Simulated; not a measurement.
# La2Ge4B2Li, a composed functional: a self-consistent calculation at fixed positions

Program: an electronic-structure code (development build), plane waves with its own PAW datasets. The cell is a known structure type with other elements put in, then strained and with its atoms displaced. It was generated, and needn't be a real material.

## Input

Lengths are in Å, energies in eV and positions fractional. Keys for the starting density, mixing and convergence are left out.

```yaml
crystal:
  lattice:
    - [4.151047, 0.001859, -0.034147]
    - [2.070801, -10.540098, -0.047567]
    - [0.035994, -0.012652, -4.235045]
  atoms:
    - { symbol: La, position: [0.168695, 0.66589, 0.00292] }
    - { symbol: La, position: [0.852845, 0.333026, 0.008404] }
    - { symbol: Ge, position: [0.045198, 0.900968, 0.459701] }
    - { symbol: Ge, position: [0.942978, 0.108518, 0.509605] }
    - { symbol: Ge, position: [0.419024, 0.114216, 0.988414] }
    - { symbol: Ge, position: [0.607723, 0.898109, 0.990685] }
    - { symbol: B, position: [0.265523, 0.424774, 0.516153] }
    - { symbol: B, position: [0.711721, 0.580873, 0.534354] }
    - { symbol: Li, position: [0.999867, 0.000277, 0.998664] }
kpoints:
  mp_grid: { grid: [5, 2, 4], shift: [0.0, 0.0, 0.5] }
magnetization:
  spin_polarized: false
scf:
  occupations: { method: fermi_dirac }
  lower_state_search: "off"
hamiltonian:
  pseudopotentials: { kind: paw }
  xc: { exchange: { pbe: 0.77, rpbe: 0.23 }, correlation: pbe }
basis:
  ecutwfc: 420
```

## Result

- Free energy: -30203.6134 eV per cell, -3355.9570 eV per atom (its zero depends on the PAW datasets)
- Energy extrapolated to zero smearing: -30203.5086 eV per cell
- Valence electrons: 87
- k-points at the start of the run: 20
- Spin: not polarised

Electrons near each atom are the smooth valence density's integral over a sphere (radii in Å: La 1.40, Ge 1.40, B 1.15, Li 1.40). The spheres may overlap, only waves up to 11 Å⁻¹ are summed, and the values aren't ionic charges.

| Atom | Electrons |
|---|---|
| La 1 | 8.16 |
| La 2 | 8.19 |
| Ge 3 | 13.16 |
| Ge 4 | 13.13 |
| Ge 5 | 13.07 |
| Ge 6 | 13.10 |
| B 7 | 2.17 |
| B 8 | 2.17 |
| Li 9 | 4.07 |

Long-wave Fourier components of the smooth valence density, as its integral over the cell times exp(-iG·r), in electrons:

| h k l | d, Å | Re | Im |
|---|---|---|---|
| 0 1 0 | 10.541 | 30.2 | -1.41 |
| 0 2 0 | 5.270 | 8.95 | -0.92 |
| 0 0 1 | 4.235 | 11.2 | -0.45 |
| 1 0 0 | 4.073 | 10.9 | 1.85 |
| 1 1 0 | 4.072 | 5.49 | 2.45 |
| 0 1 1 | 3.937 | 1.49 | -0.96 |
| 0 1 -1 | 3.921 | -2.26 | 0.91 |
| 1 -1 0 | 3.575 | -0.33 | 2.05 |
| 1 2 0 | 3.572 | -8.92 | 2.92 |
| 0 3 0 | 3.514 | -5.46 | 1.93 |
| 0 2 1 | 3.311 | -1.71 | 0.31 |
| 0 2 -1 | 3.292 | -8.64 | 0.25 |
| 1 1 1 | 2.961 | -29.8 | -1.09 |
| 1 -2 0 | 2.959 | 9.15 | -0.65 |

This state isn't known to be the ground state.
